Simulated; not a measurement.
# Co6NP4, a composed functional: a self-consistent calculation at fixed positions

Program: an electronic-structure code (development build), plane waves with its own PAW datasets. The cell is a known structure type with other elements put in, then strained and with its atoms displaced. It was generated, and needn't be a real material.

## Input

Lengths are in Å, energies in eV and positions fractional. Keys for the starting density, mixing and convergence are left out.

```yaml
crystal:
  lattice:
    - [3.160699, 5.718414, -0.073091]
    - [-3.102055, 5.684556, -0.045711]
    - [-0.014003, -0.035079, 3.376853]
  atoms:
    - { symbol: Co, position: [0.539646, 0.928126, 0.988869] }
    - { symbol: Co, position: [0.938301, 0.529203, 0.020921] }
    - { symbol: Co, position: [0.536405, 0.531822, 0.977128] }
    - { symbol: Co, position: [0.194419, 0.59311, 0.499629] }
    - { symbol: Co, position: [0.600512, 0.195927, 0.505522] }
    - { symbol: Co, position: [0.208137, 0.184435, 0.498416] }
    - { symbol: "N", position: [0.998117, 0.011101, 0.994529] }
    - { symbol: P, position: [0.808878, 0.368285, 0.493621] }
    - { symbol: P, position: [0.373997, 0.801729, 0.514833] }
    - { symbol: P, position: [0.816409, 0.826169, 0.504333] }
    - { symbol: P, position: [0.331793, 0.328319, 0.011392] }
kpoints:
  mp_grid: { grid: [3, 4, 5], shift: [0.0, 0.0, 0.0] }
magnetization:
  spin_polarized: false
scf:
  occupations: { method: tetrahedron }
  lower_state_search: "off"
hamiltonian:
  pseudopotentials: { kind: paw }
  xc: { exchange: slater, correlation: lda }
basis:
  ecutwfc: 420
```

## Result

- Free energy: -33656.1450 eV per cell, -3059.6495 eV per atom (its zero depends on the PAW datasets)
- Valence electrons: 127
- k-points at the start of the run: 31
- Spin: not polarised

Electrons near each atom are the smooth valence density's integral over a sphere (radii in Å: Co 1.39, N 1.02, P 1.39). The spheres may overlap, only waves up to 11 Å⁻¹ are summed, and the values aren't ionic charges.

| Atom | Electrons |
|---|---|
| Co 1 | 17.49 |
| Co 2 | 17.40 |
| Co 3 | 17.52 |
| Co 4 | 17.56 |
| Co 5 | 17.66 |
| Co 6 | 17.48 |
| N 7 | 4.27 |
| P 8 | 5.06 |
| P 9 | 5.21 |
| P 10 | 5.40 |
| P 11 | 5.77 |

Long-wave Fourier components of the smooth valence density, as its integral over the cell times exp(-iG·r), in electrons:

| h k l | d, Å | Re | Im |
|---|---|---|---|
| 1 1 0 | 5.700 | -16.8 | 6.67 |
| 1 0 0 | 5.513 | -15.9 | -6.13 |
| 0 1 0 | 5.465 | -14.8 | -7.03 |
| 0 0 1 | 3.376 | -0.93 | 1.54 |
| 2 1 0 | 3.264 | -12.5 | 1.68 |
| 1 2 0 | 3.234 | -12.4 | -2.02 |
| 1 -1 0 | 3.131 | -12.4 | -0.07 |
| 1 1 -1 | 2.932 | -8.27 | -26.4 |
| 1 0 -1 | 2.902 | -7.39 | 28.1 |
| 1 1 1 | 2.879 | -7.56 | -20.7 |
| 0 1 -1 | 2.876 | -9.02 | 21.8 |
| 0 1 1 | 2.869 | -9.93 | 23.8 |
| 1 0 1 | 2.857 | -8.05 | 19.1 |
| 2 2 0 | 2.850 | 12.3 | 19.0 |

This state isn't known to be the ground state.
